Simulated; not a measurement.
# Cl6Pr2, a composed functional: a self-consistent calculation at fixed positions

Program: an electronic-structure code (development build), plane waves with its own PAW datasets. The cell is a known structure type with other elements put in, at an estimated volume. It was generated, and needn't be a real material.

## Input

Lengths are in Å, energies in eV and positions fractional. Keys for the starting density, mixing and convergence are left out.

```yaml
crystal:
  lattice:
    - [7.513703, 0.0, 0.0]
    - [-3.756852, 6.507058, 0.0]
    - [0.0, 0.0, 4.289182]
  atoms:
    - { symbol: Cl, position: [0.3877, 0.3019, 0.25] }
    - { symbol: Cl, position: [0.0858, 0.3877, 0.75] }
    - { symbol: Cl, position: [0.6981, 0.0858, 0.25] }
    - { symbol: Cl, position: [0.6123, 0.6981, 0.75] }
    - { symbol: Cl, position: [0.9142, 0.6123, 0.25] }
    - { symbol: Cl, position: [0.3019, 0.9142, 0.75] }
    - { symbol: Pr, position: [0.3333, 0.6667, 0.25] }
    - { symbol: Pr, position: [0.6666, 0.3333, 0.75] }
kpoints:
  mp_grid: { grid: [3, 3, 4], shift: [0.0, 0.0, 0.0] }
magnetization:
  spin_polarized: false
scf:
  occupations: { method: gaussian, width: 0.0789 }
  lower_state_search: standard
hamiltonian:
  pseudopotentials: { kind: paw }
  xc: { exchange: r2scan, correlation: pbe }
basis:
  ecutwfc: 500
```

## Result

- Free energy: -20415.4654 eV per cell, -2551.9332 eV per atom (its zero depends on the PAW datasets)
- Energy extrapolated to zero smearing: -20415.4584 eV per cell
- Valence electrons: 68
- k-points at the start of the run: 19 (the crystal's symmetry wasn't imposed)
- Spin: not polarised

Electrons near each atom are the smooth valence density's integral over a sphere (radii in Å: Cl 1.28, Pr 1.40). The spheres may overlap, only waves up to 11 Å⁻¹ are summed, and the values aren't ionic charges.

| Atom | Electrons |
|---|---|
| Cl 1 | 6.28 |
| Cl 2 | 6.28 |
| Cl 3 | 6.28 |
| Cl 4 | 6.28 |
| Cl 5 | 6.28 |
| Cl 6 | 6.28 |
| Pr 7 | 10.18 |
| Pr 8 | 10.18 |

Long-wave Fourier components of the smooth valence density, as its integral over the cell times exp(-iG·r), in electrons:

| h k l | d, Å | Re | Im |
|---|---|---|---|
| 0 1 0 | 6.507 | -13.0 | 0.00 |
| 1 -1 0 | 6.507 | -13.0 | 0.00 |
| 1 0 0 | 6.507 | -13.0 | 0.00 |
| 1 -2 0 | 3.757 | 4.00 | 0.00 |
| 1 1 0 | 3.757 | 4.00 | 0.00 |
| 2 -1 0 | 3.757 | 4.00 | 0.01 |
| 0 1 1 | 3.581 | 4.67 | 0.00 |
| 0 1 -1 | 3.581 | -4.67 | 0.00 |
| 1 -1 1 | 3.581 | 4.67 | 0.00 |
| 1 -1 -1 | 3.581 | -4.67 | -0.01 |
| 1 0 1 | 3.581 | -4.67 | 0.00 |
| 1 0 -1 | 3.581 | 4.67 | 0.01 |
| 0 2 0 | 3.253 | -7.25 | 0.00 |
| 2 -2 0 | 3.253 | -7.25 | 0.00 |

This state isn't known to be the ground state.
